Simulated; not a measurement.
# ScF2Ag, B3LYP: a self-consistent calculation at fixed positions

Program: an electronic-structure code (development build), plane waves with its own PAW datasets. The cell is a known structure type with other elements put in, at an estimated volume. It was generated, and needn't be a real material.

## Input

Lengths are in Å, energies in eV and positions fractional. Keys for the starting density, mixing and convergence are left out.

```yaml
crystal:
  lattice:
    - [3.300443, 0.0, 0.0]
    - [-1.650221, 2.858272, 0.0]
    - [0.0, -1.905511, 6.82202]
  atoms:
    - { symbol: Sc, position: [0.5, 0.0, 0.5] }
    - { symbol: F, position: [0.1119, 0.2238, 0.3357] }
    - { symbol: F, position: [0.8881, 0.7762, 0.6643] }
    - { symbol: Ag, position: [0.0, 0.0, 0.0] }
kpoints:
  mp_grid: { grid: [4, 4, 2], shift: [0, 0, 0] }
magnetization:
  spin_polarized: false
scf:
  occupations: { method: gaussian, width: 0.0457 }
hamiltonian:
  pseudopotentials: { kind: paw }
  xc: b3lyp
basis:
  ecutwfc: 420
```

## Result

The hybrid ran on the mesh above. Its free energy and density were then corrected to a 6×6×3 mesh, by adding the change that a BLYP run showed between the two meshes.

- Free energy: -11369.6951 eV per cell, -2842.4238 eV per atom (its zero depends on the PAW datasets)
- Valence electrons: 44
- k-points at the start of the run: 14
- Spin: not polarised

Electrons near each atom are the smooth valence density's integral over a sphere (radii in Å: Sc 1.40, F 0.96, Ag 1.40). The spheres may overlap, only waves up to 11 Å⁻¹ are summed, and the values aren't ionic charges.

| Atom | Electrons |
|---|---|
| Sc 1 | 9.63 |
| F 2 | 6.77 |
| F 3 | 6.77 |
| Ag 4 | 17.96 |

Long-wave Fourier components of the smooth valence density, as its integral over the cell times exp(-iG·r), in electrons:

| h k l | d, Å | Re | Im |
|---|---|---|---|
| 0 0 1 | 6.822 | 1.19 | 0.00 |
| 0 0 2 | 3.411 | 15.4 | 0.00 |
| 0 1 -1 | 2.831 | 14.2 | 0.00 |
| 1 0 0 | 2.831 | 14.2 | 0.00 |
| 1 -1 0 | 2.831 | 14.2 | 0.00 |
| 0 1 0 | 2.753 | 19.4 | 0.00 |
| 1 0 -1 | 2.753 | 19.4 | 0.00 |
| 1 -1 1 | 2.753 | 19.4 | 0.00 |
| 0 1 -2 | 2.495 | 6.99 | 0.00 |
| 1 0 1 | 2.495 | 6.93 | 0.00 |
| 1 -1 -1 | 2.495 | 6.93 | 0.00 |
| 0 1 1 | 2.344 | -3.46 | 0.00 |
| 1 -1 2 | 2.344 | -3.54 | 0.00 |
| 1 0 -2 | 2.344 | -3.54 | 0.00 |

This state isn't known to be the ground state.
